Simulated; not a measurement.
# Zr4Si8, r2SCAN: a self-consistent calculation at fixed positions

Program: an electronic-structure code (development build), plane waves with its own PAW datasets. The cell is strained, with displaced atoms. It was generated, and needn't be a real material.

## Input

Lengths are in Å, energies in eV and positions fractional. Keys for the starting density, mixing and convergence are left out.

```yaml
crystal:
  lattice:
    - [3.872554, -0.018632, -0.060021]
    - [1.972866, -7.446297, 0.080047]
    - [0.118428, 0.110585, -7.556504]
  atoms:
    - { symbol: Zr, position: [0.163517, 0.779341, 0.365586] }
    - { symbol: Zr, position: [0.10573, 0.800212, 0.870921] }
    - { symbol: Zr, position: [0.868506, 0.211419, 0.134926] }
    - { symbol: Zr, position: [0.903425, 0.204881, 0.607172] }
    - { symbol: Si, position: [0.780091, 0.499297, 0.365301] }
    - { symbol: Si, position: [0.659655, 0.538751, 0.899639] }
    - { symbol: Si, position: [0.260171, 0.498551, 0.141909] }
    - { symbol: Si, position: [0.212141, 0.517944, 0.60781] }
    - { symbol: Si, position: [0.396611, 0.280306, 0.368779] }
    - { symbol: Si, position: [0.320629, 0.310095, 0.887004] }
    - { symbol: Si, position: [0.658008, 0.737455, 0.096991] }
    - { symbol: Si, position: [0.643258, 0.705497, 0.640825] }
kpoints:
  mp_grid: { grid: [5, 3, 3], shift: [0.5, 0.0, 0.0] }
magnetization:
  spin_polarized: false
scf:
  occupations: { method: cold, width: 0.0787 }
  lower_state_search: "off"
hamiltonian:
  pseudopotentials: { kind: paw }
  xc: r2scan
basis:
  ecutwfc: 500
```

## Result

- Free energy: -21889.8496 eV per cell, -1824.1541 eV per atom (its zero depends on the PAW datasets)
- Energy extrapolated to zero smearing: -21889.8499 eV per cell
- Valence electrons: 80
- k-points at the start of the run: 23
- Spin: not polarised

Electrons near each atom are the smooth valence density's integral over a sphere (radii in Å: Zr 1.40, Si 1.40). The spheres may overlap, only waves up to 11 Å⁻¹ are summed, and the values aren't ionic charges.

| Atom | Electrons |
|---|---|
| Zr 1 | 10.11 |
| Zr 2 | 10.23 |
| Zr 3 | 10.14 |
| Zr 4 | 9.94 |
| Si 5 | 3.78 |
| Si 6 | 4.01 |
| Si 7 | 3.91 |
| Si 8 | 3.76 |
| Si 9 | 3.82 |
| Si 10 | 3.51 |
| Si 11 | 3.84 |
| Si 12 | 3.78 |

Long-wave Fourier components of the smooth valence density, as its integral over the cell times exp(-iG·r), in electrons:

| h k l | d, Å | Re | Im |
|---|---|---|---|
| 0 0 1 | 7.551 | -0.13 | -2.25 |
| 0 1 0 | 7.434 | -5.28 | 1.34 |
| 0 1 -1 | 5.378 | 2.50 | 0.86 |
| 0 1 1 | 5.221 | -1.97 | 2.77 |
| 0 0 2 | 3.776 | 0.22 | 0.38 |
| 1 1 0 | 3.756 | 20.9 | -1.00 |
| 1 0 0 | 3.737 | 15.9 | -1.30 |
| 0 2 0 | 3.717 | -25.2 | -0.98 |
| 0 1 -2 | 3.407 | 20.1 | -1.09 |
| 1 0 1 | 3.400 | -0.74 | 2.51 |
| 1 1 1 | 3.394 | -0.61 | -0.09 |
| 0 2 -1 | 3.375 | 0.80 | 0.99 |
| 1 1 -1 | 3.332 | -0.46 | 3.41 |
| 0 1 2 | 3.327 | -20.3 | -1.76 |

This state isn't known to be the ground state.
